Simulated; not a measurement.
# Mo2S4, a composed functional: a self-consistent calculation at fixed positions

Program: an electronic-structure code (development build), plane waves with its own PAW datasets. The cell is a known structure type with other elements put in, at an estimated volume. It was generated, and needn't be a real material.

## Input

Lengths are in Å, energies in eV and positions fractional. Keys for the starting density, mixing and convergence are left out.

```yaml
crystal:
  lattice:
    - [3.22052095, 0.0, 0.0]
    - [-1.61026097, 2.78905369, 0.0]
    - [0.0, 0.0, 11.73310192]
  atoms:
    - { symbol: Mo, position: [0.0, 0.0, 0.25] }
    - { symbol: Mo, position: [0.0, 0.0, 0.75] }
    - { symbol: S, position: [0.3333, 0.6667, 0.384] }
    - { symbol: S, position: [0.6666, 0.3333, 0.884] }
    - { symbol: S, position: [0.3333, 0.6667, 0.116] }
    - { symbol: S, position: [0.6667, 0.3334, 0.616] }
kpoints:
  mp_grid: { grid: [6, 6, 2], shift: [0.0, 0.0, 0.5] }
magnetization:
  spin_polarized: false
scf:
  occupations: { method: methfessel_paxton, width: 0.0113 }
  lower_state_search: "off"
hamiltonian:
  pseudopotentials: { kind: paw }
  xc: { exchange: { b88: 0.73, pbe: 0.27 }, correlation: pbe }
basis:
  ecutwfc: 420
```

## Result

- Free energy: -13557.7672 eV per cell, -2259.6279 eV per atom (its zero depends on the PAW datasets)
- Energy extrapolated to zero smearing: -13557.7672 eV per cell
- Valence electrons: 52
- k-points at the start of the run: 21
- Spin: not polarised

Electrons near each atom are the smooth valence density's integral over a sphere (radii in Å: Mo 1.40, S 1.32). The spheres may overlap, only waves up to 11 Å⁻¹ are summed, and the values aren't ionic charges.

| Atom | Electrons |
|---|---|
| Mo 1 | 12.82 |
| Mo 2 | 12.82 |
| S 3 | 5.43 |
| S 4 | 5.43 |
| S 5 | 5.43 |
| S 6 | 5.43 |

Long-wave Fourier components of the smooth valence density, as its integral over the cell times exp(-iG·r), in electrons:

| h k l | d, Å | Re | Im |
|---|---|---|---|
| 0 0 2 | 5.867 | -21.2 | 0.00 |
| 0 0 4 | 2.933 | 5.25 | 0.00 |
| 1 -1 0 | 2.789 | 9.64 | 0.00 |
| 0 1 0 | 2.789 | 9.64 | 0.00 |
| 1 0 0 | 2.789 | 9.64 | 0.00 |
| 1 -1 1 | 2.713 | 4.99 | 0.00 |
| 1 -1 -1 | 2.713 | -4.99 | 0.00 |
| 0 1 1 | 2.713 | 4.99 | 0.00 |
| 0 1 -1 | 2.713 | -4.99 | 0.00 |
| 1 0 1 | 2.713 | -4.99 | 0.00 |
| 1 0 -1 | 2.713 | 4.99 | 0.00 |
| 1 -1 2 | 2.519 | -12.8 | 0.00 |
| 1 -1 -2 | 2.519 | -12.8 | 0.00 |
| 0 1 2 | 2.519 | -12.8 | 0.00 |

This state isn't known to be the ground state.
